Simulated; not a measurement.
# Er2Ir4, r2SCAN: a self-consistent calculation at fixed positions

Program: an electronic-structure code (development build), plane waves with its own PAW datasets. The cell matches entry 1524078 of the Crystallography Open Database, at 1.040 times its volume per atom.

## Input

Lengths are in Å, energies in eV and positions fractional. Keys for the starting density, mixing and convergence are left out.

```yaml
crystal:
  lattice:
    - [0.0, 3.792781, 3.792781]
    - [3.792781, 0.0, 3.792781]
    - [3.792781, 3.792781, 0.0]
  atoms:
    - { symbol: Er, position: [0.0, 0.0, 0.0] }
    - { symbol: Er, position: [0.25, 0.25, 0.25] }
    - { symbol: Ir, position: [0.625, 0.625, 0.625] }
    - { symbol: Ir, position: [0.125, 0.625, 0.625] }
    - { symbol: Ir, position: [0.625, 0.625, 0.125] }
    - { symbol: Ir, position: [0.625, 0.125, 0.625] }
kpoints:
  mp_grid: { grid: [4, 4, 4], shift: [0.0, 0.0, 0.0] }
magnetization:
  spin_polarized: false
scf:
  occupations: { method: cold, width: 0.0733 }
hamiltonian:
  pseudopotentials: { kind: paw }
  xc: r2scan
basis:
  ecutwfc: 500
```

## Result

- Free energy: -71992.2990 eV per cell, -11998.7165 eV per atom (its zero depends on the PAW datasets)
- Energy extrapolated to zero smearing: -71992.2932 eV per cell
- Valence electrons: 112
- k-points at the start of the run: 36 (the crystal's symmetry wasn't imposed)
- Spin: not polarised

Electrons near each atom are the smooth valence density's integral over a sphere (radii in Å: Er 1.40, Ir 1.40). The spheres may overlap, only waves up to 11 Å⁻¹ are summed, and the values aren't ionic charges.

| Atom | Electrons |
|---|---|
| Er 1 | 20.02 |
| Er 2 | 20.02 |
| Ir 3 | 16.11 |
| Ir 4 | 16.11 |
| Ir 5 | 16.11 |
| Ir 6 | 16.11 |

Long-wave Fourier components of the smooth valence density, as its integral over the cell times exp(-iG·r), in electrons:

| h k l | d, Å | Re | Im |
|---|---|---|---|
| 0 1 0 | 4.380 | -0.90 | 0.90 |
| 1 0 0 | 4.380 | -0.90 | 0.90 |
| 0 0 1 | 4.380 | -0.90 | 0.90 |
| 1 1 1 | 4.380 | -0.90 | -0.90 |
| 1 2 1 | 2.682 | 26.7 | 0.00 |
| 1 -1 0 | 2.682 | 26.7 | 0.00 |
| 2 1 1 | 2.682 | 26.7 | 0.00 |
| 0 1 -1 | 2.682 | 26.7 | 0.00 |
| 1 0 -1 | 2.682 | 26.7 | 0.00 |
| 1 1 2 | 2.682 | 26.7 | 0.00 |
| 1 2 0 | 2.287 | 21.9 | 21.9 |
| 2 1 0 | 2.287 | 21.9 | 21.9 |
| 2 2 1 | 2.287 | 21.9 | -21.9 |
| 0 2 1 | 2.287 | 21.9 | 21.9 |

This state isn't known to be the ground state.
